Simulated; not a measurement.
# C3OI2H4, r2SCAN: a self-consistent calculation at fixed positions

Program: an electronic-structure code (development build), plane waves with its own PAW datasets. The system is an isolated atom, molecule or cluster in a periodic box.

## Input

Lengths are in Å, energies in eV and positions fractional. Keys for the starting density, mixing and convergence are left out.

```yaml
crystal:
  lattice:
    - [11.097766, 0.0, 0.0]
    - [0.0, 11.037949, 0.0]
    - [0.0, 0.0, 13.096348]
  atoms:
    - { symbol: C, position: [0.536898665, 0.54925743, 0.464475285] }
    - { symbol: C, position: [0.576194869, 0.456498732, 0.387659756] }
    - { symbol: O, position: [0.631964634, 0.489406187, 0.311870951] }
    - { symbol: C, position: [0.518125016, 0.499628704, 0.570360756] }
    - { symbol: I, position: [0.368035366, 0.629970146, 0.412890193] }
    - { symbol: H, position: [0.601970844, 0.623684456, 0.467168845] }
    - { symbol: H, position: [0.535645029, 0.370029854, 0.396631561] }
    - { symbol: I, position: [0.543686231, 0.629694733, 0.688129049] }
    - { symbol: H, position: [0.590088164, 0.42752844, 0.578003951] }
    - { symbol: H, position: [0.431739219, 0.456609157, 0.578498672] }
kpoints:
  mp_grid: { grid: [1, 1, 1], shift: [0.0, 0.0, 0.0] }
magnetization:
  spin_polarized: false
scf:
  occupations: { method: fixed }
  lower_state_search: "off"
hamiltonian:
  pseudopotentials: { kind: paw }
  xc: r2scan
basis:
  ecutwfc: 500
```

## Result

- Free energy: -16441.3068 eV per cell, -1644.1307 eV per atom (its zero depends on the PAW datasets)
- Valence electrons: 56
- k-points at the start of the run: 1
- Spin: not polarised

Electrons near each atom are the smooth valence density's integral over a sphere (radii in Å: C 1.06, O 0.95, I 1.40, H 0.66). The spheres may overlap, only waves up to 11 Å⁻¹ are summed, and the values aren't ionic charges.

| Atom | Electrons |
|---|---|
| C 1 | 4.49 |
| C 2 | 5.11 |
| O 3 | 5.91 |
| C 4 | 4.43 |
| I 5 | 15.10 |
| H 6 | 0.87 |
| H 7 | 0.92 |
| I 8 | 15.14 |
| H 9 | 0.83 |
| H 10 | 0.90 |

Long-wave Fourier components of the smooth valence density, as its integral over the cell times exp(-iG·r), in electrons:

| h k l | d, Å | Re | Im |
|---|---|---|---|
| 0 0 1 | 13.096 | -36.0 | -0.46 |
| 1 0 0 | 11.098 | -44.8 | 0.75 |
| 0 1 0 | 11.038 | -42.4 | 22.8 |
| 1 0 1 | 8.467 | 23.8 | -0.12 |
| 1 0 -1 | 8.467 | 33.1 | 7.00 |
| 0 1 1 | 8.440 | 22.2 | -11.7 |
| 0 1 -1 | 8.440 | 32.9 | -16.2 |
| 1 1 0 | 7.826 | 39.7 | -20.7 |
| 1 -1 0 | 7.826 | 28.5 | 15.1 |
| 1 1 1 | 6.718 | -19.9 | 2.91 |
| 1 1 -1 | 6.718 | -35.8 | 15.4 |
| 1 -1 1 | 6.718 | -21.1 | -2.81 |
| 1 -1 -1 | 6.718 | -11.3 | -19.8 |
| 0 0 2 | 6.548 | -0.07 | 8.60 |

This state isn't known to be the ground state.
